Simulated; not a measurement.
# Be4Ce2, PBE with spin-orbit coupling: a self-consistent calculation at fixed positions

Program: an electronic-structure code (development build), plane waves with its own PAW datasets. The cell is a known structure type with other elements put in, at an estimated volume. It was generated, and needn't be a real material.

## Input

Lengths are in Å, energies in eV and positions fractional. Keys for the starting density, mixing and convergence are left out.

```yaml
crystal:
  lattice:
    - [-2.079013, 3.308587, 3.538545]
    - [4.158025, 0.0, 0.0]
    - [2.079013, 3.308587, -3.538545]
  atoms:
    - { symbol: Be, position: [0.2158, 0.1648, 0.8862] }
    - { symbol: Be, position: [0.6138, 0.1648, 0.2842] }
    - { symbol: Be, position: [0.7842, 0.8352, 0.1138] }
    - { symbol: Be, position: [0.3862, 0.8352, 0.7158] }
    - { symbol: Ce, position: [0.7877, 0.5377, 0.7123] }
    - { symbol: Ce, position: [0.2123, 0.4623, 0.2877] }
kpoints:
  mp_grid: { grid: [4, 5, 4], shift: [0.0, 0.5, 0.0] }
magnetization:
  noncollinear: true
  spin_orbit: true
scf:
  occupations: { method: cold, width: 0.1275 }
hamiltonian:
  pseudopotentials: { kind: paw_fr }
  xc: pbe
basis:
  ecutwfc: 420
```

## Result

- Free energy: -13533.1746 eV per cell, -2255.5291 eV per atom (its zero depends on the PAW datasets)
- Energy extrapolated to zero smearing: -13533.1703 eV per cell
- Valence electrons: 32
- k-points at the start of the run: 27
- Spin: spinor wavefunctions, with every site's spin moment under 0.01 μB

Electrons near each atom are the smooth valence density's integral over a sphere (radii in Å: Be 1.31, Ce 1.40). The spheres may overlap, only waves up to 11 Å⁻¹ are summed, and the values aren't ionic charges.

| Atom | Electrons |
|---|---|
| Be 1 | 1.87 |
| Be 2 | 1.87 |
| Be 3 | 1.87 |
| Be 4 | 1.87 |
| Ce 5 | 9.45 |
| Ce 6 | 9.45 |

Long-wave Fourier components of the smooth valence density, as its integral over the cell times exp(-iG·r), in electrons:

| h k l | d, Å | Re | Im |
|---|---|---|---|
| 0 0 1 | 4.833 | -2.30 | 0.00 |
| 1 0 0 | 4.833 | 2.30 | 0.00 |
| 1 -1 -1 | 3.585 | -9.68 | 0.00 |
| 0 1 0 | 3.585 | -9.68 | 0.00 |
| 1 0 -1 | 3.538 | 8.79 | 0.00 |
| 1 0 1 | 3.309 | -8.14 | 0.00 |
| 1 -1 -2 | 2.496 | 3.17 | 0.00 |
| 0 1 -1 | 2.496 | 3.17 | 0.00 |
| 1 1 0 | 2.496 | -3.17 | 0.00 |
| 2 -1 -1 | 2.496 | -3.17 | 0.00 |
| 0 1 2 | 2.431 | 6.03 | 0.00 |
| 1 1 1 | 2.431 | 6.03 | 0.00 |
| 1 -1 1 | 2.431 | 6.03 | 0.00 |
| 2 -1 0 | 2.431 | 6.03 | 0.00 |

This state isn't known to be the ground state. An open f shell has many self-consistent states, and a run often ends in a higher one.
